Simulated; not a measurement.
# S4ZnCdGa, PBE: a self-consistent calculation at fixed positions

Program: an electronic-structure code (development build), plane waves with its own PAW datasets. The cell is a crystal's, with a point defect. It was generated, and needn't be a real material.

## Input

Lengths are in Å, energies in eV and positions fractional. Keys for the starting density, mixing and convergence are left out.

```yaml
crystal:
  lattice:
    - [3.883179, 0.004983, 0.013192]
    - [-1.937274, 3.371722, -0.001984]
    - [0.042879, 0.017311, 12.600048]
  atoms:
    - { symbol: S, position: [0.03473, 0.092884, 0.361814] }
    - { symbol: S, position: [0.362832, 0.67599, 0.068992] }
    - { symbol: Zn, position: [0.311829, 0.597975, 0.289451] }
    - { symbol: Cd, position: [0.329339, 0.604427, 0.789841] }
    - { symbol: Ga, position: [0.996056, 0.941482, 0.552449] }
    - { symbol: S, position: [0.69481, 0.356024, 0.930246] }
    - { symbol: S, position: [0.328698, 0.633911, 0.598458] }
kpoints:
  mp_grid: { grid: [5, 5, 2], shift: [0.0, 0.0, 0.5] }
magnetization:
  spin_polarized: false
scf:
  occupations: { method: fermi_dirac, width: 0.0633 }
  lower_state_search: "off"
hamiltonian:
  pseudopotentials: { kind: paw }
  xc: pbe
basis:
  ecutwfc: 420
```

## Result

- Free energy: -18963.2911 eV per cell, -2709.0416 eV per atom (its zero depends on the PAW datasets)
- Energy extrapolated to zero smearing: -18963.2580 eV per cell
- Valence electrons: 69
- k-points at the start of the run: 25
- Spin: not polarised

Electrons near each atom are the smooth valence density's integral over a sphere (radii in Å: S 1.32, Zn 1.40, Cd 1.40, Ga 1.40). The spheres may overlap, only waves up to 11 Å⁻¹ are summed, and the values aren't ionic charges.

| Atom | Electrons |
|---|---|
| S 1 | 5.59 |
| S 2 | 4.86 |
| Zn 3 | 11.42 |
| Cd 4 | 18.66 |
| Ga 5 | 12.17 |
| S 6 | 4.96 |
| S 7 | 5.51 |

Long-wave Fourier components of the smooth valence density, as its integral over the cell times exp(-iG·r), in electrons:

| h k l | d, Å | Re | Im |
|---|---|---|---|
| 0 0 1 | 12.600 | -7.88 | 10.5 |
| 0 0 2 | 6.300 | -8.83 | 6.93 |
| 0 0 3 | 4.200 | -3.65 | 5.86 |
| 0 1 0 | 3.374 | -12.4 | 18.2 |
| 1 0 0 | 3.369 | -2.08 | -23.5 |
| 1 -1 0 | 3.362 | 3.85 | 23.9 |
| 0 1 1 | 3.262 | -17.2 | -7.18 |
| 1 0 1 | 3.261 | -10.1 | -1.25 |
| 0 1 -1 | 3.257 | -7.00 | 1.67 |
| 1 -1 1 | 3.252 | -14.6 | 1.25 |
| 1 0 -1 | 3.249 | -16.1 | 4.74 |
| 1 -1 -1 | 3.245 | -8.94 | 1.86 |
| 0 0 4 | 3.150 | 8.36 | -30.5 |
| 1 0 2 | 2.980 | 17.7 | 11.0 |

This state isn't known to be the ground state.
